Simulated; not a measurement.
# Ca2IP, PBE: a self-consistent calculation at fixed positions

Program: an electronic-structure code (development build), plane waves with its own PAW datasets. The cell is strained, with displaced atoms. It was generated, and needn't be a real material.

## Input

Lengths are in Å, energies in eV and positions fractional. Keys for the starting density, mixing and convergence are left out.

```yaml
crystal:
  lattice:
    - [4.231699, -0.01002, 0.03458]
    - [-2.124527, 3.686578, -0.014076]
    - [-2.059397, 1.238568, 7.298666]
  atoms:
    - { symbol: Ca, position: [0.228, 0.782747, 0.681903] }
    - { symbol: Ca, position: [0.770311, 0.241799, 0.317261] }
    - { symbol: I, position: [0.992234, 0.998733, 0.004349] }
    - { symbol: P, position: [0.495084, 0.482802, 0.509717] }
kpoints:
  mp_grid: { grid: [5, 5, 3], shift: [0.0, 0.5, 0.0] }
magnetization:
  spin_polarized: false
scf:
  occupations: { method: fermi_dirac, width: 0.0708 }
  lower_state_search: "off"
hamiltonian:
  pseudopotentials: { kind: paw }
  xc: pbe
basis:
  ecutwfc: 420
```

## Result

- Free energy: -11907.8995 eV per cell, -2976.9749 eV per atom (its zero depends on the PAW datasets)
- Energy extrapolated to zero smearing: -11907.8995 eV per cell
- Valence electrons: 42
- k-points at the start of the run: 38
- Spin: not polarised

Electrons near each atom are the smooth valence density's integral over a sphere (radii in Å: Ca 1.40, I 1.40, P 1.39). The spheres may overlap, only waves up to 11 Å⁻¹ are summed, and the values aren't ionic charges.

| Atom | Electrons |
|---|---|
| Ca 1 | 8.51 |
| Ca 2 | 8.47 |
| I 3 | 15.15 |
| P 4 | 4.62 |

Long-wave Fourier components of the smooth valence density, as the integral over the cell of the density times exp(-iG·r), in electrons:

| h k l | d, Å | Re | Im |
|---|---|---|---|
| 0 0 1 | 7.314 | 3.69 | -0.16 |
| 0 0 2 | 3.657 | 5.98 | -1.04 |
| 0 1 0 | 3.630 | 10.7 | -0.34 |
| 1 0 0 | 3.620 | 10.7 | 0.49 |
| 1 -1 -1 | 3.618 | 11.1 | 1.02 |
| 1 -1 0 | 3.500 | 1.86 | -0.74 |
| 0 1 1 | 3.492 | 1.97 | 0.80 |
| 1 0 -1 | 3.457 | 1.83 | 1.07 |
| 1 0 1 | 3.067 | 22.0 | 0.24 |
| 0 1 -1 | 3.054 | 21.8 | -0.06 |
| 1 -1 -2 | 3.035 | 21.5 | 1.77 |
| 1 -1 1 | 2.837 | 14.9 | 0.92 |
| 0 1 2 | 2.823 | 15.1 | -0.94 |
| 1 0 -2 | 2.791 | 14.9 | 0.76 |

This state isn't known to be the ground state.
